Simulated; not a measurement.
# Mg8Yb4, PBE: a self-consistent calculation at fixed positions

Program: an electronic-structure code (development build), plane waves with its own PAW datasets. The cell matches entry 1536919 of the Crystallography Open Database, at 1.006 times its volume per atom.

## Input

Lengths are in Å, energies in eV and positions fractional. Keys for the starting density, mixing and convergence are left out.

```yaml
crystal:
  lattice:
    - [6.246229, 0.0, 0.0]
    - [-3.123115, 5.409394, 0.0]
    - [0.0, 0.0, 10.120238]
  atoms:
    - { symbol: Mg, position: [0.8304, 0.6608, 0.25] }
    - { symbol: Mg, position: [0.1696, 0.8304, 0.75] }
    - { symbol: Mg, position: [0.3392, 0.1696, 0.25] }
    - { symbol: Mg, position: [0.1696, 0.3392, 0.75] }
    - { symbol: Mg, position: [0.8304, 0.1696, 0.25] }
    - { symbol: Mg, position: [0.6608, 0.8304, 0.75] }
    - { symbol: Yb, position: [0.3333, 0.6667, 0.06146] }
    - { symbol: Yb, position: [0.6666, 0.3333, 0.56146] }
    - { symbol: Yb, position: [0.3333, 0.6667, 0.43854] }
    - { symbol: Yb, position: [0.6667, 0.3334, 0.93854] }
    - { symbol: Mg, position: [0.0, 0.0, 0.0] }
    - { symbol: Mg, position: [0.0, 0.0, 0.5] }
kpoints:
  mp_grid: { grid: [4, 4, 2], shift: [0.0, 0.0, 0.0] }
magnetization:
  spin_polarized: false
scf:
  occupations: { method: fermi_dirac }
  lower_state_search: "off"
hamiltonian:
  pseudopotentials: { kind: paw }
  xc: pbe
basis:
  ecutwfc: 420
```

## Result

- Free energy: -70571.7506 eV per cell, -5880.9792 eV per atom (its zero depends on the PAW datasets)
- Energy extrapolated to zero smearing: -70571.4487 eV per cell
- Valence electrons: 176
- k-points at the start of the run: 14
- Spin: not polarised

Electrons near each atom are the smooth valence density's integral over a sphere (radii in Å: Mg 1.40, Yb 1.40). The spheres may overlap, only waves up to 11 Å⁻¹ are summed, and the values aren't ionic charges.

| Atom | Electrons |
|---|---|
| Mg 1 | 8.88 |
| Mg 2 | 8.88 |
| Mg 3 | 8.88 |
| Mg 4 | 8.88 |
| Mg 5 | 8.88 |
| Mg 6 | 8.88 |
| Yb 7 | 21.93 |
| Yb 8 | 21.93 |
| Yb 9 | 21.93 |
| Yb 10 | 21.93 |
| Mg 11 | 8.87 |
| Mg 12 | 8.87 |

Long-wave Fourier components of the smooth valence density, as its integral over the cell times exp(-iG·r), in electrons:

| h k l | d, Å | Re | Im |
|---|---|---|---|
| 0 1 0 | 5.409 | -16.6 | 0.01 |
| 1 0 0 | 5.409 | -16.6 | -0.01 |
| 1 -1 0 | 5.409 | -16.6 | -0.01 |
| 0 0 2 | 5.060 | 24.3 | 0.00 |
| 0 1 1 | 4.771 | 10.9 | 0.00 |
| 0 1 -1 | 4.771 | -11.0 | 0.01 |
| 1 0 1 | 4.771 | -10.9 | 0.00 |
| 1 0 -1 | 4.771 | 11.0 | 0.01 |
| 1 -1 1 | 4.771 | 10.9 | 0.01 |
| 1 -1 -1 | 4.771 | -10.9 | -0.01 |
| 0 1 2 | 3.695 | -17.4 | 0.00 |
| 0 1 -2 | 3.695 | -17.4 | 0.01 |
| 1 0 2 | 3.695 | -17.4 | 0.00 |
| 1 0 -2 | 3.695 | -17.4 | -0.01 |

This state isn't known to be the ground state.
